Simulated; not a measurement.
# F8Zn2Sr2Pd, r2SCAN: a self-consistent calculation at fixed positions

Program: an electronic-structure code (development build), plane waves with its own PAW datasets. The cell is a crystal's, with a point defect. It was generated, and needn't be a real material.

## Input

Lengths are in Å, energies in eV and positions fractional. Keys for the starting density, mixing and convergence are left out.

```yaml
crystal:
  lattice:
    - [0.023791, 5.743047, -0.164387]
    - [5.907891, 0.023791, -0.154225]
    - [3.130838, 3.059287, -6.086252]
  atoms:
    - { symbol: F, position: [0.234189, 0.330955, 0.836405] }
    - { symbol: F, position: [0.067985, 0.190256, 0.332158] }
    - { symbol: F, position: [0.942889, 0.848748, 0.830357] }
    - { symbol: F, position: [0.594385, 0.480456, 0.329677] }
    - { symbol: F, position: [0.521031, 0.927031, 0.663552] }
    - { symbol: F, position: [0.67883, 0.062778, 0.168765] }
    - { symbol: F, position: [0.806179, 0.400469, 0.666681] }
    - { symbol: F, position: [0.163366, 0.778886, 0.164032] }
    - { symbol: Zn, position: [0.006327, 0.998851, 0.000265] }
    - { symbol: Zn, position: [0.751987, 0.25482, 0.499027] }
    - { symbol: Sr, position: [0.504234, 0.502484, 0.000893] }
    - { symbol: Sr, position: [0.252288, 0.754749, 0.498551] }
    - { symbol: Pd, position: [0.877838, 0.165874, 0.224726] }
kpoints:
  mp_grid: { grid: [4, 4, 3], shift: [0.0, 0.0, 0.0] }
magnetization:
  spin_polarized: false
scf:
  occupations: { method: tetrahedron }
  lower_state_search: "off"
hamiltonian:
  pseudopotentials: { kind: paw }
  xc: r2scan
basis:
  ecutwfc: 500
```

## Result

- Free energy: -27230.6214 eV per cell, -2094.6632 eV per atom (its zero depends on the PAW datasets)
- Valence electrons: 118
- k-points at the start of the run: 26
- Spin: not polarised

Electrons near each atom are the smooth valence density's integral over a sphere (radii in Å: F 0.96, Zn 1.40, Sr 1.40, Pd 1.40). The spheres may overlap, only waves up to 11 Å⁻¹ are summed, and the values aren't ionic charges.

| Atom | Electrons |
|---|---|
| F 1 | 6.75 |
| F 2 | 7.08 |
| F 3 | 6.72 |
| F 4 | 6.74 |
| F 5 | 6.75 |
| F 6 | 7.19 |
| F 7 | 6.73 |
| F 8 | 6.74 |
| Zn 9 | 12.20 |
| Zn 10 | 12.35 |
| Sr 11 | 7.92 |
| Sr 12 | 7.90 |
| Pd 13 | 20.06 |

Long-wave Fourier components of the smooth valence density, as its integral over the cell times exp(-iG·r), in electrons:

| h k l | d, Å | Re | Im |
|---|---|---|---|
| 0 0 1 | 5.913 | 2.63 | -16.0 |
| 0 1 1 | 5.397 | -5.12 | -2.64 |
| 1 0 1 | 5.282 | 19.9 | -17.5 |
| 0 1 0 | 5.171 | 14.9 | -20.4 |
| 1 0 0 | 5.047 | 17.8 | 17.6 |
| 1 1 1 | 4.125 | -2.34 | -13.9 |
| 1 -1 0 | 4.101 | -3.55 | 13.2 |
| 1 1 2 | 3.516 | 14.5 | -1.97 |
| 1 -1 1 | 3.377 | 41.3 | 4.59 |
| 1 -1 -1 | 3.363 | 16.5 | -1.50 |
| 0 1 2 | 3.362 | 0.41 | -1.81 |
| 1 0 2 | 3.340 | 4.11 | -1.80 |
| 1 1 0 | 3.264 | 41.8 | -4.58 |
| 0 1 -1 | 3.200 | 21.1 | 14.4 |

This state isn't known to be the ground state.
